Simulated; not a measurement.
# CaMg2Bi2, a composed functional: a self-consistent calculation at fixed positions

Program: an electronic-structure code (development build), plane waves with its own PAW datasets. The cell is disordered. It was generated, and needn't be a real material.

## Input

Lengths are in Å, energies in eV and positions fractional. Keys for the starting density, mixing and convergence are left out.

```yaml
crystal:
  lattice:
    - [6.19647, 0.129065, 0.000319]
    - [0.486195, 4.829431, -0.86818]
    - [-0.694898, 0.088234, 4.942546]
  atoms:
    - { symbol: Ca, position: [0.870655, 0.503517, 0.837321] }
    - { symbol: Mg, position: [0.515959, 0.003768, 0.693572] }
    - { symbol: Mg, position: [0.672243, 0.203261, 0.259192] }
    - { symbol: Bi, position: [0.149731, 0.115433, 0.260779] }
    - { symbol: Bi, position: [0.37112, 0.586351, 0.965092] }
kpoints:
  mp_grid: { grid: [3, 4, 4], shift: [0.0, 0.0, 0.5] }
magnetization:
  spin_polarized: false
scf:
  occupations: { method: fermi_dirac }
  lower_state_search: "off"
hamiltonian:
  pseudopotentials: { kind: paw }
  xc: { exchange: { pbe: 0.17, rpw86: 0.83 }, correlation: lda }
basis:
  ecutwfc: 420
```

## Result

- Free energy: -30874.1633 eV per cell, -6174.8327 eV per atom (its zero depends on the PAW datasets)
- Energy extrapolated to zero smearing: -30874.1202 eV per cell
- Valence electrons: 60
- k-points at the start of the run: 24
- Spin: not polarised

Electrons near each atom are the smooth valence density's integral over a sphere (radii in Å: Ca 1.40, Mg 1.40, Bi 1.40). The spheres may overlap, only waves up to 11 Å⁻¹ are summed, and the values aren't ionic charges.

| Atom | Electrons |
|---|---|
| Ca 1 | 8.49 |
| Mg 2 | 8.99 |
| Mg 3 | 8.98 |
| Bi 4 | 12.96 |
| Bi 5 | 13.00 |

Long-wave Fourier components of the smooth valence density, as its integral over the cell times exp(-iG·r), in electrons:

| h k l | d, Å | Re | Im |
|---|---|---|---|
| 1 0 0 | 6.109 | -8.64 | -4.50 |
| 0 0 1 | 4.883 | 11.0 | -2.96 |
| 0 1 0 | 4.835 | 2.10 | -9.89 |
| 1 0 -1 | 4.061 | 2.81 | 2.57 |
| 1 1 0 | 3.985 | 1.97 | -5.73 |
| 0 1 -1 | 3.741 | -0.06 | 15.6 |
| 1 -1 0 | 3.623 | -8.16 | 1.72 |
| 1 0 1 | 3.607 | -5.69 | -11.2 |
| 1 1 -1 | 3.461 | 9.99 | 13.3 |
| 0 1 1 | 3.194 | -26.8 | -2.96 |
| 2 0 0 | 3.054 | -0.17 | -1.51 |
| 1 -1 1 | 2.975 | 0.35 | -4.82 |
| 1 -1 -1 | 2.848 | 3.71 | 14.9 |
| 1 1 1 | 2.814 | 6.55 | -12.5 |

This state isn't known to be the ground state.
